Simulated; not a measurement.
# B3N6NaSr4, BLYP: a self-consistent calculation at fixed positions

Program: an electronic-structure code (development build), plane waves with its own PAW datasets. The cell is strained, with displaced atoms. It was generated, and needn't be a real material.

## Input

Lengths are in Å, energies in eV and positions fractional. Keys for the starting density, mixing and convergence are left out.

```yaml
crystal:
  lattice:
    - [-3.843486, 3.749791, 3.72945]
    - [3.810419, -3.751055, 3.697648]
    - [3.749993, 3.657562, -3.730715]
  atoms:
    - { symbol: B, position: [0.000694, 0.493469, 0.500969] }
    - { symbol: B, position: [0.498344, 0.999969, 0.495543] }
    - { symbol: B, position: [0.509462, 0.500561, 0.996302] }
    - { symbol: "N", position: [0.009196, 0.326714, 0.330248] }
    - { symbol: "N", position: [0.323739, 0.997459, 0.325506] }
    - { symbol: "N", position: [0.009093, 0.680837, 0.680556] }
    - { symbol: "N", position: [0.679983, 0.004931, 0.686099] }
    - { symbol: "N", position: [0.325157, 0.318117, 0.994945] }
    - { symbol: "N", position: [0.673834, 0.675761, 0.992416] }
    - { symbol: Na, position: [0.001841, 0.999072, 0.001567] }
    - { symbol: Sr, position: [0.499111, 0.497691, 0.49974] }
    - { symbol: Sr, position: [0.508504, 0.997776, 0.000902] }
    - { symbol: Sr, position: [0.99815, 0.002753, 0.489796] }
    - { symbol: Sr, position: [0.005298, 0.50391, 0.996349] }
kpoints:
  mp_grid: { grid: [4, 4, 4], shift: [0.5, 0.5, 0.0] }
magnetization:
  spin_polarized: false
scf:
  occupations: { method: fermi_dirac, width: 0.0136 }
  lower_state_search: "off"
hamiltonian:
  pseudopotentials: { kind: paw }
  xc: blyp
basis:
  ecutwfc: 420
```

## Result

- Free energy: -18513.5857 eV per cell, -1322.3990 eV per atom (its zero depends on the PAW datasets)
- Energy extrapolated to zero smearing: -18513.5857 eV per cell
- Valence electrons: 88
- k-points at the start of the run: 32
- Spin: not polarised

Electrons near each atom are the smooth valence density's integral over a sphere (radii in Å: B 1.15, N 1.02, Na 1.40, Sr 1.40). The spheres may overlap, only waves up to 11 Å⁻¹ are summed, and the values aren't ionic charges.

| Atom | Electrons |
|---|---|
| B 1 | 4.51 |
| B 2 | 4.67 |
| B 3 | 4.64 |
| N 4 | 5.17 |
| N 5 | 5.22 |
| N 6 | 5.10 |
| N 7 | 5.09 |
| N 8 | 5.09 |
| N 9 | 5.22 |
| Na 10 | 8.58 |
| Sr 11 | 8.10 |
| Sr 12 | 8.10 |
| Sr 13 | 8.10 |
| Sr 14 | 8.09 |

Long-wave Fourier components of the smooth valence density, as its integral over the cell times exp(-iG·r), in electrons:

| h k l | d, Å | Re | Im |
|---|---|---|---|
| 1 -1 0 | 5.357 | 6.76 | 0.53 |
| 1 0 -1 | 5.321 | 6.72 | 0.95 |
| 0 1 0 | 5.274 | 6.99 | -0.04 |
| 0 1 -1 | 5.245 | 7.04 | 1.56 |
| 1 0 0 | 5.243 | 6.77 | -0.31 |
| 0 0 1 | 5.225 | 6.96 | 0.27 |
| 1 -1 -1 | 3.779 | 0.53 | 0.34 |
| 1 1 -1 | 3.713 | 0.53 | 0.74 |
| 1 -1 1 | 3.703 | 0.52 | -0.59 |
| 2 -1 -1 | 3.101 | -6.08 | 0.20 |
| 1 -2 0 | 3.083 | -5.65 | 0.68 |
| 2 -1 0 | 3.064 | -5.82 | 0.35 |
| 2 0 -1 | 3.060 | -5.56 | -0.67 |
| 1 -2 1 | 3.056 | -4.99 | 0.23 |

This state isn't known to be the ground state.
